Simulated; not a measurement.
# Zn4C4N8, r2SCAN: a self-consistent calculation at fixed positions

Program: an electronic-structure code (development build), plane waves with its own PAW datasets. The cell matches entry 2011885 of the Crystallography Open Database, at 1.013 times its volume per atom.

## Input

Lengths are in Å, energies in eV and positions fractional. Keys for the starting density, mixing and convergence are left out.

```yaml
crystal:
  lattice:
    - [0.0, 0.0, 5.456704]
    - [4.421639, -4.421639, 2.728352]
    - [4.421639, 4.421639, -2.728352]
  atoms:
    - { symbol: Zn, position: [0.375, 0.70308, 0.20308] }
    - { symbol: Zn, position: [0.92192, 0.20308, 0.29692] }
    - { symbol: Zn, position: [0.875, 0.29692, 0.79692] }
    - { symbol: Zn, position: [0.82808, 0.79692, 0.70308] }
    - { symbol: C, position: [0.4425, 0.6825, 0.8175] }
    - { symbol: C, position: [0.875, 0.8175, 0.3175] }
    - { symbol: C, position: [0.3075, 0.3175, 0.1825] }
    - { symbol: C, position: [0.375, 0.1825, 0.6825] }
    - { symbol: "N", position: [0.2425, 0.7364, 0.8804] }
    - { symbol: "N", position: [0.0211, 0.8804, 0.2636] }
    - { symbol: "N", position: [0.0985, 0.2636, 0.1196] }
    - { symbol: "N", position: [0.6379, 0.1196, 0.7364] }
    - { symbol: "N", position: [0.5075, 0.3804, 0.2364] }
    - { symbol: "N", position: [0.7289, 0.7636, 0.3804] }
    - { symbol: "N", position: [0.6515, 0.6196, 0.7636] }
    - { symbol: "N", position: [0.1121, 0.2364, 0.6196] }
kpoints:
  mp_grid: { grid: [4, 3, 3], shift: [0.5, 0.0, 0.0] }
magnetization:
  spin_polarized: false
scf:
  occupations: { method: fermi_dirac }
  lower_state_search: "off"
hamiltonian:
  pseudopotentials: { kind: paw }
  xc: r2scan
basis:
  ecutwfc: 500
```

## Result

- Free energy: -17390.1937 eV per cell, -1086.8871 eV per atom (its zero depends on the PAW datasets)
- Energy extrapolated to zero smearing: -17390.1937 eV per cell
- Valence electrons: 104
- k-points at the start of the run: 12
- Spin: not polarised

Electrons near each atom are the smooth valence density's integral over a sphere (radii in Å: Zn 1.40, C 1.06, N 1.02). The spheres may overlap, only waves up to 11 Å⁻¹ are summed, and the values aren't ionic charges.

| Atom | Electrons |
|---|---|
| Zn 1 | 11.63 |
| Zn 2 | 11.63 |
| Zn 3 | 11.63 |
| Zn 4 | 11.63 |
| C 5 | 5.21 |
| C 6 | 5.21 |
| C 7 | 5.21 |
| C 8 | 5.21 |
| N 9 | 5.38 |
| N 10 | 5.38 |
| N 11 | 5.38 |
| N 12 | 5.38 |
| N 13 | 5.38 |
| N 14 | 5.38 |
| N 15 | 5.38 |
| N 16 | 5.38 |

Long-wave Fourier components of the smooth valence density, as its integral over the cell times exp(-iG·r), in electrons:

| h k l | d, Å | Re | Im |
|---|---|---|---|
| 1 0 0 | 4.644 | 10.9 | 10.9 |
| 1 0 -1 | 4.644 | 10.9 | -10.9 |
| 1 1 0 | 4.644 | 10.9 | -10.9 |
| 1 1 -1 | 4.644 | 10.9 | 10.9 |
| 0 1 1 | 4.422 | -7.36 | 0.00 |
| 0 1 -1 | 4.422 | -7.36 | 0.00 |
| 1 0 1 | 3.202 | -18.9 | -9.53 |
| 1 0 -2 | 3.202 | 9.53 | -18.9 |
| 1 1 1 | 3.202 | 9.53 | -18.9 |
| 1 1 -2 | 3.202 | -18.9 | -9.53 |
| 1 2 0 | 3.202 | -18.9 | 9.53 |
| 1 2 -1 | 3.202 | 9.53 | 18.9 |
| 1 -1 0 | 3.202 | 9.53 | 18.9 |
| 1 -1 -1 | 3.202 | -18.9 | 9.53 |

This state isn't known to be the ground state.
